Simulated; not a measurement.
# N2Ca6H4, r2SCAN: a self-consistent calculation at fixed positions

Program: an electronic-structure code (development build), plane waves with its own PAW datasets. The cell is a known structure type with other elements put in, then strained and with its atoms displaced. It was generated, and needn't be a real material.

## Input

Lengths are in Å, energies in eV and positions fractional. Keys for the starting density, mixing and convergence are left out.

```yaml
crystal:
  lattice:
    - [4.230465, 5.489258, 0.035491]
    - [4.215617, -5.477689, -0.0171]
    - [-0.010814, -0.024095, -4.988007]
  atoms:
    - { symbol: "N", position: [0.684682, 0.27997, 0.69457] }
    - { symbol: "N", position: [0.305602, 0.718276, 0.238681] }
    - { symbol: Ca, position: [0.077563, 0.875939, 0.73146] }
    - { symbol: Ca, position: [0.9124, 0.10729, 0.257465] }
    - { symbol: Ca, position: [0.608763, 0.782805, 0.751357] }
    - { symbol: Ca, position: [0.419879, 0.193836, 0.232948] }
    - { symbol: Ca, position: [0.788473, 0.537069, 0.266533] }
    - { symbol: Ca, position: [0.202432, 0.427308, 0.722943] }
    - { symbol: H, position: [0.157328, 0.141119, 0.006241] }
    - { symbol: H, position: [0.846905, 0.842405, 0.508034] }
    - { symbol: H, position: [0.863499, 0.883339, 0.977911] }
    - { symbol: H, position: [0.13552, 0.139989, 0.455939] }
kpoints:
  mp_grid: { grid: [3, 3, 4], shift: [0.0, 0.0, 0.0] }
magnetization:
  spin_polarized: false
scf:
  occupations: { method: fermi_dirac, width: 0.0339 }
  lower_state_search: "off"
hamiltonian:
  pseudopotentials: { kind: paw }
  xc: r2scan
basis:
  ecutwfc: 500
```

## Result

- Free energy: -11762.0041 eV per cell, -980.1670 eV per atom (its zero depends on the PAW datasets)
- Energy extrapolated to zero smearing: -11761.9950 eV per cell
- Valence electrons: 74
- k-points at the start of the run: 19
- Spin: not polarised

Electrons near each atom are the smooth valence density's integral over a sphere (radii in Å: N 1.02, Ca 1.40, H 0.66). The spheres may overlap, only waves up to 11 Å⁻¹ are summed, and the values aren't ionic charges.

| Atom | Electrons |
|---|---|
| N 1 | 4.35 |
| N 2 | 4.31 |
| Ca 3 | 8.61 |
| Ca 4 | 8.67 |
| Ca 5 | 8.46 |
| Ca 6 | 8.41 |
| Ca 7 | 8.39 |
| Ca 8 | 8.35 |
| H 9 | 0.72 |
| H 10 | 0.76 |
| H 11 | 0.75 |
| H 12 | 0.75 |

Long-wave Fourier components of the smooth valence density, as its integral over the cell times exp(-iG·r), in electrons:

| h k l | d, Å | Re | Im |
|---|---|---|---|
| 1 0 0 | 6.700 | 4.15 | 1.74 |
| 0 1 0 | 6.683 | 2.19 | -0.81 |
| 1 -1 0 | 5.483 | 7.18 | -1.17 |
| 0 0 1 | 4.988 | -3.69 | -0.47 |
| 1 1 0 | 4.223 | 2.80 | 0.51 |
| 1 0 -1 | 4.019 | -5.76 | -2.50 |
| 0 1 1 | 4.002 | -8.21 | 0.07 |
| 0 1 -1 | 3.993 | 11.3 | 1.74 |
| 1 0 1 | 3.983 | 2.34 | -0.52 |
| 1 -1 -1 | 3.708 | 8.90 | -2.63 |
| 1 -1 1 | 3.672 | -7.67 | 3.33 |
| 2 -1 0 | 3.358 | 8.46 | 2.09 |
| 1 -2 0 | 3.352 | 9.93 | -1.37 |
| 2 0 0 | 3.350 | -6.04 | -1.32 |

This state isn't known to be the ground state.
